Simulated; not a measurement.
# In2Li2O4, a composed functional: a self-consistent calculation at fixed positions

Program: an electronic-structure code (development build), plane waves with its own PAW datasets. The cell is strained, with displaced atoms. It was generated, and needn't be a real material.

## Input

Lengths are in Å, energies in eV and positions fractional. Keys for the starting density, mixing and convergence are left out.

```yaml
crystal:
  lattice:
    - [6.4e-05, 4.428863, -0.021134]
    - [4.405643, 6.4e-05, -0.01017]
    - [2.213711, 2.237026, -4.71679]
  atoms:
    - { symbol: In, position: [0.979831, 0.979854, 0.002851] }
    - { symbol: In, position: [0.757574, 0.235652, 0.509914] }
    - { symbol: Li, position: [0.53258, 0.521077, 0.983066] }
    - { symbol: Li, position: [0.241628, 0.753289, 0.498995] }
    - { symbol: O, position: [0.271061, 0.26674, 0.47798] }
    - { symbol: O, position: [0.001437, 0.507984, 0.992604] }
    - { symbol: O, position: [0.493168, 0.99484, 0.998402] }
    - { symbol: O, position: [0.755263, 0.736584, 0.509363] }
kpoints:
  mp_grid: { grid: [5, 5, 4], shift: [0.0, 0.5, 0.0] }
magnetization:
  spin_polarized: false
scf:
  occupations: { method: gaussian, width: 0.0939 }
  lower_state_search: "off"
hamiltonian:
  pseudopotentials: { kind: paw }
  xc:
    exchange: { pbe: { weight: 1.0, kappa: 0.957, mu: 0.2623 } }
    correlation: lda
basis:
  ecutwfc: 420
```

## Result

- Free energy: -14120.5916 eV per cell, -1765.0739 eV per atom (its zero depends on the PAW datasets)
- Energy extrapolated to zero smearing: -14120.5916 eV per cell
- Valence electrons: 56
- k-points at the start of the run: 51
- Spin: not polarised

Electrons near each atom are the smooth valence density's integral over a sphere (radii in Å: In 1.40, Li 1.40, O 0.95). The spheres may overlap, only waves up to 11 Å⁻¹ are summed, and the values aren't ionic charges.

| Atom | Electrons |
|---|---|
| In 1 | 11.46 |
| In 2 | 11.46 |
| Li 3 | 3.02 |
| Li 4 | 2.95 |
| O 5 | 5.67 |
| O 6 | 5.69 |
| O 7 | 5.69 |
| O 8 | 5.69 |

Long-wave Fourier components of the smooth valence density, as the integral over the cell of the density times exp(-iG·r), in electrons:

| h k l | d, Å | Re | Im |
|---|---|---|---|
| 0 0 1 | 4.701 | 0.05 | 0.55 |
| 1 0 1 | 4.021 | 5.30 | -5.79 |
| 0 1 1 | 3.996 | 6.57 | 8.26 |
| 1 0 0 | 3.992 | 6.97 | 8.31 |
| 0 1 0 | 3.982 | 6.75 | -5.05 |
| 1 -1 0 | 3.123 | 0.05 | -0.12 |
| 1 1 1 | 3.123 | -0.27 | 0.61 |
| 1 1 2 | 2.614 | 0.10 | 0.33 |
| 1 -1 1 | 2.606 | 0.22 | -1.42 |
| 1 -1 -1 | 2.597 | 0.30 | 0.36 |
| 1 1 0 | 2.590 | 0.10 | 2.11 |
| 1 0 2 | 2.570 | 7.19 | 5.39 |
| 0 1 2 | 2.559 | 5.35 | -4.19 |
| 0 1 -1 | 2.548 | 5.24 | 6.41 |

This state isn't known to be the ground state.
